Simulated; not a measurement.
# Co3Ti, r2SCAN +U: a self-consistent calculation at fixed positions

Program: an electronic-structure code (development build), plane waves with its own PAW datasets. The cell is strained, with displaced atoms. It was generated, and needn't be a real material.

## Input

Lengths are in Å, energies in eV and positions fractional. Keys for the starting density, mixing and convergence are left out.

```yaml
crystal:
  lattice:
    - [3.547708, -0.007655, -0.002063]
    - [-0.007655, 3.588614, 0.000222]
    - [-0.002063, 0.000222, 3.590263]
  atoms:
    - { symbol: Co, position: [0.014459, 0.520885, 0.484592] }
    - { symbol: Co, position: [0.522837, 0.968169, 0.506322] }
    - { symbol: Co, position: [0.486846, 0.548784, 0.991656] }
    - { symbol: Ti, position: [0.980289, 0.958501, 0.034094] }
kpoints:
  mp_grid: { grid: [5, 5, 5], shift: [0.5, 0.0, 0.0] }
magnetization:
  spin_polarized: true
  magnetic_field: 68.06
scf:
  occupations: { method: fermi_dirac, width: 0.0554 }
hamiltonian:
  pseudopotentials: { kind: paw }
  xc: r2scan
  hubbard:
    projectors: all-electron-ortho-atomic
    sites:
      - { species: Co, l: d, u_eff: 1.13 }
      - { species: Ti, l: d, u_eff: 3.87 }
basis:
  ecutwfc: 500
```

## Result

- Free energy: -17892.8030 eV per cell, -4473.2008 eV per atom (its zero depends on the PAW datasets)
- Energy extrapolated to zero smearing: -17892.7918 eV per cell
- Valence electrons: 63
- k-points at the start of the run: 63
- Spin: collinear
- Total spin moment of the cell: about 2.7 μB

Electrons near each atom are the smooth valence density's integral over a sphere (radii in Å: Co 1.39, Ti 1.40). The spheres may overlap, only waves up to 11 Å⁻¹ are summed, and the values aren't ionic charges. The spin moments are the program's own, from other spheres that don't overlap.

| Atom | Electrons | Spin moment, μB |
|---|---|---|
| Co 1 | 17.16 | 1.53 |
| Co 2 | 17.15 | 1.54 |
| Co 3 | 17.21 | 1.47 |
| Ti 4 | 11.54 | -1.00 |

Long-wave Fourier components of the smooth valence density, as its integral over the cell times exp(-iG·r), in electrons:

| h k l | d, Å | Re | Im |
|---|---|---|---|
| 0 0 1 | 3.590 | -5.53 | -1.85 |
| 0 1 0 | 3.589 | -5.22 | 10.9 |
| 1 0 0 | 3.548 | -5.33 | 0.62 |
| 0 1 1 | 2.538 | -4.68 | 0.98 |
| 0 1 -1 | 2.538 | -5.13 | 1.62 |
| 1 -1 0 | 2.528 | -5.41 | 6.89 |
| 1 0 -1 | 2.525 | -5.38 | 2.69 |
| 1 0 1 | 2.522 | -5.29 | -4.27 |
| 1 1 0 | 2.518 | -5.61 | 1.69 |
| 1 -1 -1 | 2.068 | 33.4 | 0.16 |
| 1 -1 1 | 2.066 | 32.4 | 0.17 |
| 1 1 -1 | 2.062 | 32.6 | -2.03 |
| 1 1 1 | 2.061 | 34.1 | -1.91 |
| 0 0 2 | 1.795 | 29.4 | 0.18 |

This state isn't known to be the ground state.
